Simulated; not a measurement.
# Eu2Se8K2P2, PBE: a self-consistent calculation at fixed positions

Program: an electronic-structure code (development build), plane waves with its own PAW datasets. The cell matches entry 4320829 of the Crystallography Open Database, at 1.015 times its volume per atom.

## Input

Lengths are in Å, energies in eV and positions fractional. Keys for the starting density, mixing and convergence are left out.

```yaml
crystal:
  lattice:
    - [6.88151, 0.0, 0.0]
    - [0.0, 6.987242, 0.0]
    - [-2.759971, 0.0, 8.660145]
  atoms:
    - { symbol: Eu, position: [0.7287, 0.25, 0.54747] }
    - { symbol: Eu, position: [0.2713, 0.75, 0.45253] }
    - { symbol: Se, position: [0.0993, 0.25, 0.845] }
    - { symbol: Se, position: [0.9007, 0.75, 0.155] }
    - { symbol: Se, position: [0.1298, 0.25, 0.4471] }
    - { symbol: Se, position: [0.8702, 0.75, 0.5529] }
    - { symbol: Se, position: [0.4951, 0.0018, 0.2558] }
    - { symbol: Se, position: [0.5049, 0.5018, 0.7442] }
    - { symbol: Se, position: [0.5049, 0.9982, 0.7442] }
    - { symbol: Se, position: [0.4951, 0.4982, 0.2558] }
    - { symbol: K, position: [0.7735, 0.25, 0.0695] }
    - { symbol: K, position: [0.2265, 0.75, 0.9305] }
    - { symbol: P, position: [0.3015, 0.25, 0.6963] }
    - { symbol: P, position: [0.6985, 0.75, 0.3037] }
kpoints:
  mp_grid: { grid: [3, 3, 2], shift: [0.5, 0.0, 0.5] }
magnetization:
  spin_polarized: false
scf:
  occupations: { method: fermi_dirac }
  lower_state_search: "off"
hamiltonian:
  pseudopotentials: { kind: paw }
  xc: pbe
basis:
  ecutwfc: 420
```

## Result

- Free energy: -65872.4933 eV per cell, -4705.1781 eV per atom (its zero depends on the PAW datasets)
- Energy extrapolated to zero smearing: -65871.5626 eV per cell
- Valence electrons: 190
- k-points at the start of the run: 6
- Spin: not polarised

Electrons near each atom are the smooth valence density's integral over a sphere (radii in Å: Eu 1.40, Se 1.40, K 1.40, P 1.39). The spheres may overlap, only waves up to 11 Å⁻¹ are summed, and the values aren't ionic charges.

| Atom | Electrons |
|---|---|
| Eu 1 | 14.67 |
| Eu 2 | 14.67 |
| Se 3 | 15.12 |
| Se 4 | 15.12 |
| Se 5 | 15.10 |
| Se 6 | 15.10 |
| Se 7 | 15.13 |
| Se 8 | 15.13 |
| Se 9 | 15.13 |
| Se 10 | 15.13 |
| K 11 | 7.81 |
| K 12 | 7.81 |
| P 13 | 5.10 |
| P 14 | 5.10 |

Long-wave Fourier components of the smooth valence density, as its integral over the cell times exp(-iG·r), in electrons:

| h k l | d, Å | Re | Im |
|---|---|---|---|
| 0 0 1 | 8.660 | -31.6 | 0.00 |
| 1 0 0 | 6.557 | -18.9 | 0.00 |
| 1 0 -1 | 6.214 | -7.16 | 0.00 |
| 0 1 1 | 5.438 | 22.2 | 0.00 |
| 0 1 -1 | 5.438 | -22.2 | 0.00 |
| 1 1 0 | 4.781 | -2.37 | 0.00 |
| 1 -1 0 | 4.781 | 2.37 | 0.00 |
| 1 1 -1 | 4.643 | -9.74 | 0.00 |
| 1 -1 -1 | 4.643 | 9.74 | 0.00 |
| 1 0 1 | 4.598 | 11.1 | 0.00 |
| 0 0 2 | 4.330 | -17.0 | 0.00 |
| 1 0 -2 | 4.256 | 12.0 | 0.00 |
| 1 1 1 | 3.841 | 8.10 | 0.00 |
| 1 -1 1 | 3.841 | -8.10 | 0.00 |

This state isn't known to be the ground state.
